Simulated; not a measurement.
# Rh3Pa, PBE0: a self-consistent calculation at fixed positions

Program: an electronic-structure code (development build), plane waves with its own PAW datasets. The cell matches entry 1523566 of the Crystallography Open Database, at 1.038 times its volume per atom.

## Input

Lengths are in Å, energies in eV and positions fractional. Keys for the starting density, mixing and convergence are left out.

```yaml
crystal:
  lattice:
    - [4.088145, 0.0, 0.0]
    - [0.0, 4.088145, 0.0]
    - [0.0, 0.0, 4.088145]
  atoms:
    - { symbol: Rh, position: [0.0, 0.5, 0.5] }
    - { symbol: Rh, position: [0.5, 0.0, 0.5] }
    - { symbol: Rh, position: [0.5, 0.5, 0.0] }
    - { symbol: Pa, position: [0.0, 0.0, 0.0] }
kpoints:
  mp_grid: { grid: [3, 3, 3], shift: [0, 0, 0] }
magnetization:
  spin_polarized: false
scf:
  occupations: { method: fermi_dirac }
hamiltonian:
  pseudopotentials: { kind: paw }
  xc: pbe0
basis:
  ecutwfc: 420
```

## Result

The hybrid ran on the mesh above. Its free energy and density were then corrected to a 5×5×5 mesh, by adding the change that a PBE run showed between the two meshes.

- Free energy: -32861.7095 eV per cell, -8215.4274 eV per atom (its zero depends on the PAW datasets)
- Valence electrons: 64
- k-points at the start of the run: 4
- Spin: not polarised

Electrons near each atom are the smooth valence density's integral over a sphere (radii in Å: Rh 1.40, Pa 1.40). The spheres may overlap, only waves up to 11 Å⁻¹ are summed, and the values aren't ionic charges.

| Atom | Electrons |
|---|---|
| Rh 1 | 16.37 |
| Rh 2 | 16.37 |
| Rh 3 | 16.37 |
| Pa 4 | 9.72 |

Long-wave Fourier components of the smooth valence density, as its integral over the cell times exp(-iG·r), in electrons:

| h k l | d, Å | Re | Im |
|---|---|---|---|
| 0 0 1 | 4.088 | -6.00 | 0.00 |
| 0 1 0 | 4.088 | -6.00 | 0.00 |
| 1 0 0 | 4.088 | -6.00 | 0.00 |
| 0 1 1 | 2.891 | -6.14 | 0.00 |
| 0 1 -1 | 2.891 | -6.14 | 0.00 |
| 1 0 1 | 2.891 | -6.14 | 0.00 |
| 1 0 -1 | 2.891 | -6.14 | 0.00 |
| 1 1 0 | 2.891 | -6.14 | 0.00 |
| 1 -1 0 | 2.891 | -6.14 | 0.00 |
| 1 1 1 | 2.360 | 27.7 | 0.00 |
| 1 1 -1 | 2.360 | 27.7 | 0.00 |
| 1 -1 1 | 2.360 | 27.7 | 0.00 |
| 1 -1 -1 | 2.360 | 27.7 | 0.00 |
| 0 0 2 | 2.044 | 22.2 | 0.00 |

This state isn't known to be the ground state.
